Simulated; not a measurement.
# Ge6La2Co2, PBE: a self-consistent calculation at fixed positions

Program: an electronic-structure code (development build), plane waves with its own PAW datasets. The cell is strained, with displaced atoms. It was generated, and needn't be a real material.

## Input

Lengths are in Å, energies in eV and positions fractional. Keys for the starting density, mixing and convergence are left out.

```yaml
crystal:
  lattice:
    - [-2.22964, 6.628494, 4.958062]
    - [4.373938, -0.014097, -0.018976]
    - [2.201446, 2.241221, -5.01244]
  atoms:
    - { symbol: Ge, position: [0.386208, 0.775077, 0.84674] }
    - { symbol: Ge, position: [0.896944, 0.809166, 0.346224] }
    - { symbol: La, position: [0.181449, 0.323559, 0.50558] }
    - { symbol: La, position: [0.658111, 0.296057, 0.006894] }
    - { symbol: Ge, position: [0.301317, 0.08632, 0.070741] }
    - { symbol: Ge, position: [0.796654, 0.104717, 0.606351] }
    - { symbol: Ge, position: [0.071601, 0.596359, 0.873502] }
    - { symbol: Ge, position: [0.556791, 0.629953, 0.329609] }
    - { symbol: Co, position: [0.992024, 0.966407, 0.000236] }
    - { symbol: Co, position: [0.492643, 0.009631, 0.485266] }
kpoints:
  mp_grid: { grid: [3, 5, 4], shift: [0.0, 0.0, 0.0] }
magnetization:
  spin_polarized: false
scf:
  occupations: { method: fermi_dirac }
  lower_state_search: "off"
hamiltonian:
  pseudopotentials: { kind: paw }
  xc: pbe
basis:
  ecutwfc: 420
```

## Result

- Free energy: -48527.6534 eV per cell, -4852.7653 eV per atom (its zero depends on the PAW datasets)
- Energy extrapolated to zero smearing: -48527.5827 eV per cell
- Valence electrons: 140
- k-points at the start of the run: 31
- Spin: not polarised

Electrons near each atom are the smooth valence density's integral over a sphere (radii in Å: Ge 1.40, La 1.40, Co 1.39). The spheres may overlap, only waves up to 11 Å⁻¹ are summed, and the values aren't ionic charges.

| Atom | Electrons |
|---|---|
| Ge 1 | 13.17 |
| Ge 2 | 13.03 |
| La 3 | 8.25 |
| La 4 | 8.27 |
| Ge 5 | 13.05 |
| Ge 6 | 12.91 |
| Ge 7 | 12.99 |
| Ge 8 | 13.03 |
| Co 9 | 16.93 |
| Co 10 | 16.83 |

Long-wave Fourier components of the smooth valence density, as the integral over the cell of the density times exp(-iG·r), in electrons:

| h k l | d, Å | Re | Im |
|---|---|---|---|
| 1 0 0 | 8.068 | -1.50 | -2.29 |
| 0 0 1 | 5.353 | 4.23 | -1.23 |
| 1 0 -1 | 4.989 | 11.1 | -26.9 |
| 1 0 1 | 4.071 | 27.0 | -12.1 |
| 2 0 0 | 4.034 | 24.0 | 11.3 |
| 1 -1 -1 | 4.019 | 20.0 | 9.19 |
| 0 1 0 | 3.993 | 31.3 | 14.3 |
| 1 -1 0 | 3.857 | -1.81 | 0.33 |
| 0 1 1 | 3.849 | 2.03 | 2.79 |
| 2 0 -1 | 3.623 | 1.90 | 4.80 |
| 2 -1 -1 | 3.389 | -1.60 | 1.97 |
| 1 1 0 | 3.353 | 1.41 | 5.11 |
| 2 -1 0 | 3.124 | 14.6 | 2.21 |
| 1 1 1 | 3.104 | 13.9 | 2.88 |

This state isn't known to be the ground state. Spin polarisation was switched off, and a magnetic state may lie much lower.
